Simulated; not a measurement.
# KIn3Ga2Se8, r2SCAN: a self-consistent calculation at fixed positions

Program: an electronic-structure code (development build), plane waves with its own PAW datasets. The cell is a known structure type with other elements put in, then strained and with its atoms displaced. It was generated, and needn't be a real material.

## Input

Lengths are in Å, energies in eV and positions fractional. Keys for the starting density, mixing and convergence are left out.

```yaml
crystal:
  lattice:
    - [3.89525, 6.819108, 0.095528]
    - [-3.962742, 6.858075, 0.051109]
    - [0.035771, 0.068178, 6.277523]
  atoms:
    - { symbol: K, position: [0.009588, 0.994957, 0.52161] }
    - { symbol: In, position: [0.489681, 0.503759, 0.99732] }
    - { symbol: In, position: [0.986886, 0.510918, 0.013694] }
    - { symbol: In, position: [0.491894, 0.028223, 0.000137] }
    - { symbol: Ga, position: [0.684756, 0.660251, 0.585179] }
    - { symbol: Ga, position: [0.342246, 0.326405, 0.401222] }
    - { symbol: Se, position: [0.676378, 0.649473, 0.251958] }
    - { symbol: Se, position: [0.338703, 0.334505, 0.765775] }
    - { symbol: Se, position: [0.816095, 0.348248, 0.750491] }
    - { symbol: Se, position: [0.801322, 0.845943, 0.775565] }
    - { symbol: Se, position: [0.355988, 0.825948, 0.783378] }
    - { symbol: Se, position: [0.148434, 0.648941, 0.244139] }
    - { symbol: Se, position: [0.637078, 0.183531, 0.258788] }
    - { symbol: Se, position: [0.18714, 0.168786, 0.252873] }
kpoints:
  mp_grid: { grid: [3, 3, 3], shift: [0.0, 0.5, 0.0] }
magnetization:
  spin_polarized: false
scf:
  occupations: { method: fermi_dirac }
  lower_state_search: "off"
hamiltonian:
  pseudopotentials: { kind: paw }
  xc: r2scan
basis:
  ecutwfc: 500
```

## Result

- Free energy: -69792.3575 eV per cell, -4985.1684 eV per atom (its zero depends on the PAW datasets)
- Energy extrapolated to zero smearing: -69792.3575 eV per cell
- Valence electrons: 202
- k-points at the start of the run: 14
- Spin: not polarised

Electrons near each atom are the smooth valence density's integral over a sphere (radii in Å: K 1.40, In 1.40, Ga 1.40, Se 1.40). The spheres may overlap, only waves up to 11 Å⁻¹ are summed, and the values aren't ionic charges.

| Atom | Electrons |
|---|---|
| K 1 | 7.98 |
| In 2 | 11.43 |
| In 3 | 11.43 |
| In 4 | 11.58 |
| Ga 5 | 12.46 |
| Ga 6 | 12.54 |
| Se 7 | 15.40 |
| Se 8 | 15.28 |
| Se 9 | 15.15 |
| Se 10 | 15.21 |
| Se 11 | 15.17 |
| Se 12 | 15.20 |
| Se 13 | 15.29 |
| Se 14 | 15.20 |

Long-wave Fourier components of the smooth valence density, as its integral over the cell times exp(-iG·r), in electrons:

| h k l | d, Å | Re | Im |
|---|---|---|---|
| 0 1 0 | 6.843 | -20.6 | -3.25 |
| 1 1 0 | 6.837 | -23.1 | 3.46 |
| 1 0 0 | 6.783 | -22.7 | 2.38 |
| 0 0 1 | 6.276 | 12.4 | -1.12 |
| 1 1 1 | 4.674 | 5.90 | 7.10 |
| 1 0 1 | 4.655 | -23.6 | -6.11 |
| 0 1 1 | 4.627 | -19.2 | 7.60 |
| 0 1 -1 | 4.623 | 6.19 | -1.34 |
| 1 1 -1 | 4.574 | -21.2 | -2.71 |
| 1 0 -1 | 4.560 | 5.27 | -0.42 |
| 1 2 0 | 3.960 | 18.6 | 0.70 |
| 1 -1 0 | 3.929 | 17.8 | -10.0 |
| 2 1 0 | 3.926 | 18.4 | -1.98 |
| 0 2 0 | 3.421 | -21.6 | -4.03 |

This state isn't known to be the ground state.
